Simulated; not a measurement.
# Sr2H2I2, a composed functional: a self-consistent calculation at fixed positions

Program: an electronic-structure code (development build), plane waves with its own PAW datasets. The cell is strained, with displaced atoms. It was generated, and needn't be a real material.

## Input

Lengths are in Å, energies in eV and positions fractional. Keys for the starting density, mixing and convergence are left out.

```yaml
crystal:
  lattice:
    - [4.389391, 0.007676, -0.029025]
    - [0.007676, 4.45384, -0.069393]
    - [-0.056112, -0.134149, 8.308255]
  atoms:
    - { symbol: Sr, position: [0.075385, 0.528876, 0.19061] }
    - { symbol: Sr, position: [0.492013, 0.001417, 0.79403] }
    - { symbol: H, position: [0.025799, 0.905474, 0.98308] }
    - { symbol: H, position: [0.481697, 0.435814, 0.98326] }
    - { symbol: I, position: [0.052517, 0.544596, 0.69497] }
    - { symbol: I, position: [0.486217, 0.968025, 0.285267] }
kpoints:
  mp_grid: { grid: [4, 4, 2], shift: [0.5, 0.0, 0.0] }
magnetization:
  spin_polarized: false
scf:
  occupations: { method: fermi_dirac }
  lower_state_search: "off"
hamiltonian:
  pseudopotentials: { kind: paw }
  xc: { exchange: r2scan, correlation: pbe }
basis:
  ecutwfc: 500
```

## Result

- Free energy: -22203.0632 eV per cell, -3700.5105 eV per atom (its zero depends on the PAW datasets)
- Energy extrapolated to zero smearing: -22203.0632 eV per cell
- Valence electrons: 56
- k-points at the start of the run: 16
- Spin: not polarised

Electrons near each atom are the smooth valence density's integral over a sphere (radii in Å: Sr 1.40, H 0.66, I 1.40). The spheres may overlap, only waves up to 11 Å⁻¹ are summed, and the values aren't ionic charges.

| Atom | Electrons |
|---|---|
| Sr 1 | 8.06 |
| Sr 2 | 8.02 |
| H 3 | 0.63 |
| H 4 | 0.63 |
| I 5 | 15.23 |
| I 6 | 15.26 |

Long-wave Fourier components of the smooth valence density, as its integral over the cell times exp(-iG·r), in electrons:

| h k l | d, Å | Re | Im |
|---|---|---|---|
| 0 0 1 | 8.305 | -1.12 | -0.05 |
| 0 1 0 | 4.452 | 0.25 | 7.62 |
| 1 0 0 | 4.389 | -1.37 | -9.03 |
| 0 0 2 | 4.152 | -29.2 | -3.22 |
| 0 1 -1 | 3.977 | 0.54 | 10.6 |
| 1 0 -1 | 3.902 | -1.45 | -12.0 |
| 0 1 1 | 3.873 | 1.02 | -12.9 |
| 1 0 1 | 3.859 | -0.48 | 12.5 |
| 1 1 0 | 3.131 | -25.8 | 6.54 |
| 1 -1 0 | 3.121 | -28.8 | 1.99 |
| 0 1 -2 | 3.086 | -3.76 | -21.1 |
| 1 0 -2 | 3.037 | 5.74 | 20.9 |
| 1 0 2 | 2.997 | -0.33 | -10.8 |
| 0 1 2 | 2.990 | -0.63 | 11.5 |

This state isn't known to be the ground state.
